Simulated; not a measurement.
# Pb4As2O6Cl4, a composed functional: a self-consistent calculation at fixed positions

Program: an electronic-structure code (development build), plane waves with its own PAW datasets. The cell is strained, with displaced atoms. It was generated, and needn't be a real material.

## Input

Lengths are in Å, energies in eV and positions fractional. Keys for the starting density, mixing and convergence are left out.

```yaml
crystal:
  lattice:
    - [6.461958, -0.0423, -0.066419]
    - [-0.036459, 5.584474, 0.003188]
    - [-0.209102, 0.006101, 9.392433]
  atoms:
    - { symbol: Pb, position: [0.280483, 0.257296, 0.436966] }
    - { symbol: Pb, position: [0.715143, 0.747178, 0.555916] }
    - { symbol: Pb, position: [0.53435, 0.249682, 0.852231] }
    - { symbol: Pb, position: [0.46794, 0.76213, 0.171994] }
    - { symbol: As, position: [0.778617, 0.263289, 0.31147] }
    - { symbol: As, position: [0.226561, 0.742851, 0.681384] }
    - { symbol: O, position: [0.735507, 0.268873, 0.124599] }
    - { symbol: O, position: [0.259515, 0.749267, 0.872531] }
    - { symbol: O, position: [0.592256, 0.027047, 0.35266] }
    - { symbol: O, position: [0.39237, 0.521283, 0.652137] }
    - { symbol: O, position: [0.411814, 0.983175, 0.639164] }
    - { symbol: O, position: [0.610237, 0.49574, 0.361336] }
    - { symbol: Cl, position: [0.236909, 0.244419, 0.100933] }
    - { symbol: Cl, position: [0.763588, 0.742495, 0.90376] }
    - { symbol: Cl, position: [0.882203, 0.249416, 0.655637] }
    - { symbol: Cl, position: [0.113693, 0.756495, 0.337336] }
kpoints:
  mp_grid: { grid: [3, 3, 2], shift: [0.5, 0.0, 0.5] }
magnetization:
  spin_polarized: false
scf:
  occupations: { method: fermi_dirac }
  lower_state_search: "off"
hamiltonian:
  pseudopotentials: { kind: paw }
  xc:
    exchange: { pbe: { weight: 1.0, kappa: 1.292, mu: 0.2428 } }
    correlation: pbe
basis:
  ecutwfc: 420
```

## Result

- Free energy: -65361.1009 eV per cell, -4085.0688 eV per atom (its zero depends on the PAW datasets)
- Energy extrapolated to zero smearing: -65360.9506 eV per cell
- Valence electrons: 150
- k-points at the start of the run: 9
- Spin: not polarised

Electrons near each atom are the smooth valence density's integral over a sphere (radii in Å: Pb 1.40, As 1.40, O 0.95, Cl 1.28). The spheres may overlap, only waves up to 11 Å⁻¹ are summed, and the values aren't ionic charges.

| Atom | Electrons |
|---|---|
| Pb 1 | 11.77 |
| Pb 2 | 11.79 |
| Pb 3 | 11.70 |
| Pb 4 | 11.77 |
| As 5 | 15.15 |
| As 6 | 15.36 |
| O 7 | 5.58 |
| O 8 | 5.53 |
| O 9 | 5.69 |
| O 10 | 5.78 |
| O 11 | 5.65 |
| O 12 | 5.73 |
| Cl 13 | 6.15 |
| Cl 14 | 6.12 |
| Cl 15 | 6.21 |
| Cl 16 | 6.22 |

Long-wave Fourier components of the smooth valence density, as its integral over the cell times exp(-iG·r), in electrons:

| h k l | d, Å | Re | Im |
|---|---|---|---|
| 0 0 1 | 9.390 | -23.9 | -1.94 |
| 1 0 0 | 6.458 | -32.4 | 0.34 |
| 0 1 0 | 5.584 | -2.03 | 0.27 |
| 1 0 -1 | 5.404 | -18.7 | 0.26 |
| 1 0 1 | 5.242 | 14.3 | 0.74 |
| 0 1 1 | 4.801 | -18.6 | -2.37 |
| 0 1 -1 | 4.798 | 20.3 | -1.43 |
| 0 0 2 | 4.695 | -16.3 | 0.96 |
| 1 -1 0 | 4.252 | -17.8 | -0.88 |
| 1 1 0 | 4.197 | 15.1 | -2.03 |
| 1 -1 -1 | 3.906 | -12.4 | -2.51 |
| 1 1 -1 | 3.861 | 17.7 | -0.03 |
| 1 0 -2 | 3.858 | 15.6 | 1.89 |
| 1 -1 1 | 3.841 | 1.96 | -2.06 |

This state isn't known to be the ground state.
